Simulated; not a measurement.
# Pd12Lu4, a composed functional: a self-consistent calculation at fixed positions

Program: an electronic-structure code (development build), plane waves with its own PAW datasets. The cell is a known structure type with other elements put in, at an estimated volume. It was generated, and needn't be a real material.

## Input

Lengths are in Å, energies in eV and positions fractional. Keys for the starting density, mixing and convergence are left out.

```yaml
crystal:
  lattice:
    - [2.87475, 4.979212, 0.0]
    - [-2.87475, 4.979212, 0.0]
    - [0.0, 0.0, 9.445829]
  atoms:
    - { symbol: Pd, position: [0.5, 0.5, 0.0] }
    - { symbol: Pd, position: [0.5, 0.0, 0.5] }
    - { symbol: Pd, position: [0.0, 0.5, 0.0] }
    - { symbol: Pd, position: [0.5, 0.5, 0.5] }
    - { symbol: Pd, position: [0.5, 0.0, 0.0] }
    - { symbol: Pd, position: [0.0, 0.5, 0.5] }
    - { symbol: Pd, position: [0.833, 0.833, 0.25] }
    - { symbol: Pd, position: [0.167, 0.666, 0.75] }
    - { symbol: Pd, position: [0.334, 0.833, 0.25] }
    - { symbol: Pd, position: [0.167, 0.167, 0.75] }
    - { symbol: Pd, position: [0.833, 0.334, 0.25] }
    - { symbol: Pd, position: [0.666, 0.167, 0.75] }
    - { symbol: Lu, position: [0.3333, 0.3334, 0.25] }
    - { symbol: Lu, position: [0.6666, 0.6667, 0.75] }
    - { symbol: Lu, position: [0.0, 0.0, 0.0] }
    - { symbol: Lu, position: [0.0, 0.0, 0.5] }
kpoints:
  mp_grid: { grid: [4, 4, 2], shift: [0.0, 0.0, 0.5] }
magnetization:
  spin_polarized: false
scf:
  occupations: { method: fermi_dirac, width: 0.0136 }
  lower_state_search: "off"
hamiltonian:
  pseudopotentials: { kind: paw }
  xc: { exchange: r2scan, correlation: pbesol }
basis:
  ecutwfc: 500
```

## Result

- Free energy: -142964.1146 eV per cell, -8935.2572 eV per atom (its zero depends on the PAW datasets)
- Energy extrapolated to zero smearing: -142964.1132 eV per cell
- Valence electrons: 316
- k-points at the start of the run: 7
- Spin: not polarised

Electrons near each atom are the smooth valence density's integral over a sphere (radii in Å: Pd 1.40, Lu 1.40). The spheres may overlap, only waves up to 11 Å⁻¹ are summed, and the values aren't ionic charges.

| Atom | Electrons |
|---|---|
| Pd 1 | 17.41 |
| Pd 2 | 17.41 |
| Pd 3 | 17.41 |
| Pd 4 | 17.41 |
| Pd 5 | 17.41 |
| Pd 6 | 17.41 |
| Pd 7 | 17.41 |
| Pd 8 | 17.41 |
| Pd 9 | 17.41 |
| Pd 10 | 17.41 |
| Pd 11 | 17.41 |
| Pd 12 | 17.41 |
| Lu 13 | 23.01 |
| Lu 14 | 23.01 |
| Lu 15 | 23.00 |
| Lu 16 | 23.00 |

Long-wave Fourier components of the smooth valence density, as the integral over the cell of the density times exp(-iG·r), in electrons:

| h k l | d, Å | Re | Im |
|---|---|---|---|
| 0 1 0 | 4.979 | 5.83 | 0.01 |
| 1 0 0 | 4.979 | 5.83 | -0.01 |
| 1 1 0 | 4.979 | 5.84 | 0.00 |
| 0 1 1 | 4.405 | -10.0 | 0.01 |
| 0 1 -1 | 4.405 | 10.0 | -0.01 |
| 1 0 1 | 4.405 | -10.0 | -0.01 |
| 1 0 -1 | 4.405 | 10.0 | 0.01 |
| 1 1 1 | 4.405 | 10.0 | 0.00 |
| 1 1 -1 | 4.405 | -10.0 | 0.00 |
| 0 1 2 | 3.427 | 16.8 | -0.01 |
| 0 1 -2 | 3.427 | 16.8 | -0.01 |
| 1 0 2 | 3.427 | 16.8 | 0.01 |
| 1 0 -2 | 3.427 | 16.8 | 0.01 |
| 1 1 2 | 3.427 | 16.8 | 0.00 |

This state isn't known to be the ground state.
